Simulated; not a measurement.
# Sr2Fe4As4, a composed functional: a self-consistent calculation at fixed positions

Program: an electronic-structure code (development build), plane waves with its own PAW datasets. The cell is strained, with displaced atoms. It was generated, and needn't be a real material.

## Input

Lengths are in Å, energies in eV and positions fractional. Keys for the starting density, mixing and convergence are left out.

```yaml
crystal:
  lattice:
    - [-5.550333, 5.575284, 0.057566]
    - [-0.043992, 2.807311, 6.246826]
    - [2.762872, 2.775212, -0.005554]
  atoms:
    - { symbol: Sr, position: [0.005036, 0.01009, 0.029375] }
    - { symbol: Sr, position: [0.498066, 0.004124, 0.95942] }
    - { symbol: Fe, position: [0.380756, 0.480739, 0.287049] }
    - { symbol: Fe, position: [0.884227, 0.50752, 0.270678] }
    - { symbol: Fe, position: [0.1093, 0.506017, 0.722645] }
    - { symbol: Fe, position: [0.652494, 0.496537, 0.716143] }
    - { symbol: As, position: [0.334398, 0.697582, 0.616459] }
    - { symbol: As, position: [0.810007, 0.744405, 0.649198] }
    - { symbol: As, position: [0.175352, 0.288149, 0.360303] }
    - { symbol: As, position: [0.645199, 0.295831, 0.337959] }
kpoints:
  mp_grid: { grid: [3, 3, 5], shift: [0.0, 0.5, 0.0] }
magnetization:
  spin_polarized: false
scf:
  occupations: { method: gaussian, width: 0.1405 }
  lower_state_search: "off"
hamiltonian:
  pseudopotentials: { kind: paw }
  xc:
    exchange: { pbe: { weight: 1.0, kappa: 0.697, mu: 0.1267 } }
    correlation: pbe
basis:
  ecutwfc: 420
```

## Result

- Free energy: -43988.6351 eV per cell, -4398.8635 eV per atom (its zero depends on the PAW datasets)
- Energy extrapolated to zero smearing: -43988.5838 eV per cell
- Valence electrons: 144
- k-points at the start of the run: 23
- Spin: not polarised

Electrons near each atom are the smooth valence density's integral over a sphere (radii in Å: Sr 1.40, Fe 1.40, As 1.40). The spheres may overlap, only waves up to 11 Å⁻¹ are summed, and the values aren't ionic charges.

| Atom | Electrons |
|---|---|
| Sr 1 | 8.03 |
| Sr 2 | 8.07 |
| Fe 3 | 16.33 |
| Fe 4 | 15.85 |
| Fe 5 | 15.90 |
| Fe 6 | 15.94 |
| As 7 | 14.33 |
| As 8 | 14.32 |
| As 9 | 14.44 |
| As 10 | 14.57 |

Long-wave Fourier components of the smooth valence density, as its integral over the cell times exp(-iG·r), in electrons:

| h k l | d, Å | Re | Im |
|---|---|---|---|
| 1 0 0 | 7.471 | -0.94 | 1.69 |
| 0 1 0 | 6.235 | -54.7 | -1.36 |
| 1 1 0 | 5.756 | -4.30 | 2.87 |
| 1 -1 0 | 4.185 | 3.32 | -2.18 |
| 2 1 0 | 3.767 | -20.2 | -3.87 |
| 0 0 1 | 3.739 | -26.8 | -1.29 |
| 2 0 0 | 3.735 | -11.4 | -1.82 |
| 0 1 1 | 3.733 | -8.20 | 0.19 |
| 1 1 1 | 3.479 | 2.10 | -6.18 |
| 1 0 -1 | 3.470 | 7.26 | 1.37 |
| 1 2 0 | 3.263 | 0.80 | -1.88 |
| 1 0 1 | 3.231 | -1.30 | 3.77 |
| 1 -1 -1 | 3.215 | -0.58 | 0.73 |
| 0 2 0 | 3.117 | 19.4 | 3.85 |

This state isn't known to be the ground state.
